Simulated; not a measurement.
# AgY, a composed functional: a self-consistent calculation at fixed positions

Program: an electronic-structure code (development build), plane waves with its own PAW datasets. The cell is a known structure type with other elements put in, at an estimated volume. It was generated, and needn't be a real material.

## Input

Lengths are in Å, energies in eV and positions fractional. Keys for the starting density, mixing and convergence are left out.

```yaml
crystal:
  lattice:
    - [3.670707, 0.0, 0.0]
    - [0.0, 3.670707, 0.0]
    - [0.0, 0.0, 3.670707]
  atoms:
    - { symbol: Ag, position: [0.0, 0.0, 0.0] }
    - { symbol: "Y", position: [0.5, 0.5, 0.5] }
kpoints:
  mp_grid: { grid: [5, 5, 5], shift: [0.5, 0.5, 0.5] }
magnetization:
  spin_polarized: false
scf:
  occupations: { method: fermi_dirac, width: 0.0185 }
  lower_state_search: "off"
hamiltonian:
  pseudopotentials: { kind: paw }
  xc: { exchange: { pbe: 0.57, b88: 0.43 }, correlation: pbesol }
basis:
  ecutwfc: 420
```

## Result

- Free energy: -11469.9011 eV per cell, -5734.9505 eV per atom (its zero depends on the PAW datasets)
- Energy extrapolated to zero smearing: -11469.8999 eV per cell
- Valence electrons: 30
- k-points at the start of the run: 10
- Spin: not polarised

Electrons near each atom are the smooth valence density's integral over a sphere (radii in Å: Ag 1.40, Y 1.40). The spheres may overlap, only waves up to 11 Å⁻¹ are summed, and the values aren't ionic charges.

| Atom | Electrons |
|---|---|
| Ag 1 | 18.11 |
| Y 2 | 8.81 |

Long-wave Fourier components of the smooth valence density, as its integral over the cell times exp(-iG·r), in electrons:

| h k l | d, Å | Re | Im |
|---|---|---|---|
| 0 0 1 | 3.671 | 7.98 | 0.00 |
| 0 1 0 | 3.671 | 7.98 | 0.00 |
| 1 0 0 | 3.671 | 7.98 | 0.00 |
| 0 1 1 | 2.596 | 15.5 | 0.00 |
| 0 1 -1 | 2.596 | 15.5 | 0.00 |
| 1 0 1 | 2.596 | 15.5 | 0.00 |
| 1 0 -1 | 2.596 | 15.5 | 0.00 |
| 1 1 0 | 2.596 | 15.5 | 0.00 |
| 1 -1 0 | 2.596 | 15.5 | 0.00 |
| 1 1 1 | 2.119 | 5.67 | 0.00 |
| 1 1 -1 | 2.119 | 5.67 | 0.00 |
| 1 -1 1 | 2.119 | 5.67 | 0.00 |
| 1 -1 -1 | 2.119 | 5.67 | 0.00 |
| 0 0 2 | 1.835 | 9.65 | 0.00 |

This state isn't known to be the ground state.
